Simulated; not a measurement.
# Cd6PdRb2, PBE: a self-consistent calculation at fixed positions

Program: an electronic-structure code (development build), plane waves with its own PAW datasets. The cell is a known structure type with other elements put in, at an estimated volume. It was generated, and needn't be a real material.

## Input

Lengths are in Å, energies in eV and positions fractional. Keys for the starting density, mixing and convergence are left out.

```yaml
crystal:
  lattice:
    - [0.0, 4.940031, 4.940031]
    - [4.940031, 0.0, 4.940031]
    - [4.940031, 4.940031, 0.0]
  atoms:
    - { symbol: Cd, position: [0.762, 0.238, 0.238] }
    - { symbol: Cd, position: [0.238, 0.762, 0.238] }
    - { symbol: Cd, position: [0.238, 0.762, 0.762] }
    - { symbol: Cd, position: [0.762, 0.238, 0.762] }
    - { symbol: Cd, position: [0.238, 0.238, 0.762] }
    - { symbol: Cd, position: [0.762, 0.762, 0.238] }
    - { symbol: Pd, position: [0.0, 0.0, 0.0] }
    - { symbol: Rb, position: [0.25, 0.25, 0.25] }
    - { symbol: Rb, position: [0.75, 0.75, 0.75] }
kpoints:
  mp_grid: { grid: [3, 3, 3], shift: [0.0, 0.0, 0.0] }
magnetization:
  spin_polarized: false
scf:
  occupations: { method: gaussian, width: 0.1617 }
  lower_state_search: "off"
hamiltonian:
  pseudopotentials: { kind: paw }
  xc: pbe
basis:
  ecutwfc: 420
```

## Result

- Free energy: -63030.9714 eV per cell, -7003.4413 eV per atom (its zero depends on the PAW datasets)
- Energy extrapolated to zero smearing: -63030.9440 eV per cell
- Valence electrons: 156
- k-points at the start of the run: 4
- Spin: not polarised

Electrons near each atom are the smooth valence density's integral over a sphere (radii in Å: Cd 1.40, Pd 1.40, Rb 1.40). The spheres may overlap, only waves up to 11 Å⁻¹ are summed, and the values aren't ionic charges.

| Atom | Electrons |
|---|---|
| Cd 1 | 18.85 |
| Cd 2 | 18.85 |
| Cd 3 | 18.85 |
| Cd 4 | 18.85 |
| Cd 5 | 18.85 |
| Cd 6 | 18.85 |
| Pd 7 | 18.19 |
| Rb 8 | 7.51 |
| Rb 9 | 7.51 |

Long-wave Fourier components of the smooth valence density, as its integral over the cell times exp(-iG·r), in electrons:

| h k l | d, Å | Re | Im |
|---|---|---|---|
| 0 0 1 | 5.704 | 23.8 | 0.00 |
| 0 1 0 | 5.704 | 23.8 | 0.00 |
| 1 0 0 | 5.704 | 23.8 | 0.00 |
| 1 1 1 | 5.704 | 23.8 | 0.00 |
| 0 1 1 | 4.940 | 36.9 | 0.00 |
| 1 0 1 | 4.940 | 36.9 | 0.00 |
| 1 1 0 | 4.940 | 36.9 | 0.00 |
| 0 1 -1 | 3.493 | -5.87 | 0.00 |
| 1 0 -1 | 3.493 | -5.87 | 0.00 |
| 1 1 2 | 3.493 | -5.87 | 0.00 |
| 1 -1 0 | 3.493 | -5.87 | 0.00 |
| 1 2 1 | 3.493 | -5.87 | 0.00 |
| 2 1 1 | 3.493 | -5.87 | 0.00 |
| 0 1 2 | 2.979 | 9.57 | 0.00 |

This state isn't known to be the ground state.
